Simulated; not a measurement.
# I4Ag2Hg, r2SCAN: a self-consistent calculation at fixed positions

Program: an electronic-structure code (development build), plane waves with its own PAW datasets. The cell is a crystal's, with a point defect. It was generated, and needn't be a real material.

## Input

Lengths are in Å, energies in eV and positions fractional. Keys for the starting density, mixing and convergence are left out.

```yaml
crystal:
  lattice:
    - [6.50103, 0.032956, 0.117576]
    - [0.032956, 6.366909, -0.072306]
    - [0.11864, -0.07296, 6.375041]
  atoms:
    - { symbol: I, position: [0.00583, 0.010025, 0.012811] }
    - { symbol: Ag, position: [0.974253, 0.521605, 0.526757] }
    - { symbol: Ag, position: [0.511358, 0.996337, 0.462377] }
    - { symbol: I, position: [0.264656, 0.258448, 0.27923] }
    - { symbol: I, position: [0.254164, 0.745466, 0.720663] }
    - { symbol: I, position: [0.749603, 0.75128, 0.273662] }
    - { symbol: Hg, position: [0.758806, 0.22395, 0.698288] }
kpoints:
  mp_grid: { grid: [3, 3, 3], shift: [0.0, 0.0, 0.5] }
magnetization:
  spin_polarized: false
scf:
  occupations: { method: fermi_dirac }
  lower_state_search: "off"
hamiltonian:
  pseudopotentials: { kind: paw }
  xc: r2scan
basis:
  ecutwfc: 500
```

## Result

- Free energy: -59145.3663 eV per cell, -8449.3380 eV per atom (its zero depends on the PAW datasets)
- Energy extrapolated to zero smearing: -59145.2744 eV per cell
- Valence electrons: 126
- k-points at the start of the run: 14
- Spin: not polarised

Electrons near each atom are the smooth valence density's integral over a sphere (radii in Å: I 1.40, Ag 1.40, Hg 1.40). The spheres may overlap, only waves up to 11 Å⁻¹ are summed, and the values aren't ionic charges.

| Atom | Electrons |
|---|---|
| I 1 | 15.11 |
| Ag 2 | 18.11 |
| Ag 3 | 18.23 |
| I 4 | 15.13 |
| I 5 | 15.12 |
| I 6 | 15.22 |
| Hg 7 | 18.61 |

Long-wave Fourier components of the smooth valence density, as the integral over the cell of the density times exp(-iG·r), in electrons:

| h k l | d, Å | Re | Im |
|---|---|---|---|
| 1 0 0 | 6.497 | 13.8 | 6.38 |
| 0 0 1 | 6.371 | -32.2 | -0.19 |
| 0 1 0 | 6.365 | 16.7 | -0.90 |
| 1 0 1 | 4.635 | 10.9 | 0.60 |
| 1 1 0 | 4.572 | -15.2 | 2.79 |
| 0 1 -1 | 4.556 | 10.8 | 4.50 |
| 1 -1 0 | 4.522 | -19.7 | 1.08 |
| 1 0 -1 | 4.467 | 15.2 | -13.2 |
| 0 1 1 | 4.452 | 14.1 | -4.75 |
| 1 -1 1 | 3.763 | 39.4 | -46.5 |
| 1 1 1 | 3.731 | 37.4 | 46.4 |
| 1 1 -1 | 3.698 | 36.4 | -50.7 |
| 1 -1 -1 | 3.617 | 44.3 | 49.6 |
| 2 0 0 | 3.249 | -8.85 | 5.48 |

This state isn't known to be the ground state.
